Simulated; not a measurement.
# Li2La2O6, r2SCAN: a self-consistent calculation at fixed positions

Program: an electronic-structure code (development build), plane waves with its own PAW datasets. The cell is a known structure type with other elements put in, at an estimated volume. It was generated, and needn't be a real material.

## Input

Lengths are in Å, energies in eV and positions fractional. Keys for the starting density, mixing and convergence are left out.

```yaml
crystal:
  lattice:
    - [2.838492, 4.916408, 0.0]
    - [-2.838492, 4.916408, 0.0]
    - [0.0, -3.277605, 5.060524]
  atoms:
    - { symbol: Li, position: [0.2808, 0.2808, 0.8424] }
    - { symbol: Li, position: [0.7808, 0.7808, 0.3424] }
    - { symbol: La, position: [0.0009, 0.0009, 0.0027] }
    - { symbol: La, position: [0.5009, 0.5009, 0.5027] }
    - { symbol: O, position: [0.11927, 0.3637, 0.2094] }
    - { symbol: O, position: [0.72643, 0.11927, 0.2094] }
    - { symbol: O, position: [0.3637, 0.72643, 0.2094] }
    - { symbol: O, position: [0.22643, 0.8637, 0.7094] }
    - { symbol: O, position: [0.8637, 0.61927, 0.7094] }
    - { symbol: O, position: [0.61927, 0.22643, 0.7094] }
kpoints:
  mp_grid: { grid: [4, 4, 4], shift: [0.0, 0.0, 0.5] }
magnetization:
  spin_polarized: false
scf:
  occupations: { method: fermi_dirac }
  lower_state_search: "off"
hamiltonian:
  pseudopotentials: { kind: paw }
  xc: r2scan
basis:
  ecutwfc: 500
```

## Result

- Free energy: -16352.9780 eV per cell, -1635.2978 eV per atom (its zero depends on the PAW datasets)
- Energy extrapolated to zero smearing: -16352.8749 eV per cell
- Valence electrons: 64
- k-points at the start of the run: 10
- Spin: not polarised

Electrons near each atom are the smooth valence density's integral over a sphere (radii in Å: Li 1.40, La 1.40, O 0.95). The spheres may overlap, only waves up to 11 Å⁻¹ are summed, and the values aren't ionic charges.

| Atom | Electrons |
|---|---|
| Li 1 | 2.58 |
| Li 2 | 2.58 |
| La 3 | 8.73 |
| La 4 | 8.73 |
| O 5 | 5.62 |
| O 6 | 5.62 |
| O 7 | 5.62 |
| O 8 | 5.62 |
| O 9 | 5.62 |
| O 10 | 5.62 |

Long-wave Fourier components of the smooth valence density, as its integral over the cell times exp(-iG·r), in electrons:

| h k l | d, Å | Re | Im |
|---|---|---|---|
| 1 1 0 | 4.127 | 12.7 | 3.34 |
| 0 1 -1 | 4.127 | 12.7 | -3.34 |
| 1 0 -1 | 4.127 | 12.7 | -3.34 |
| 1 1 -2 | 3.004 | 6.59 | 3.17 |
| 0 1 1 | 3.004 | 6.59 | -3.17 |
| 1 0 1 | 3.004 | 6.59 | -3.17 |
| 2 1 -1 | 2.838 | -1.25 | 0.00 |
| 1 2 -1 | 2.838 | -1.25 | 0.00 |
| 1 -1 0 | 2.838 | -1.25 | 0.00 |
| 0 0 2 | 2.530 | -16.1 | -8.61 |
| 1 2 0 | 2.476 | 17.8 | 4.63 |
| 1 2 -2 | 2.476 | -17.8 | 4.63 |
| 1 -1 1 | 2.476 | 17.8 | 4.63 |
| 1 -1 -1 | 2.476 | -17.8 | 4.63 |

This state isn't known to be the ground state.
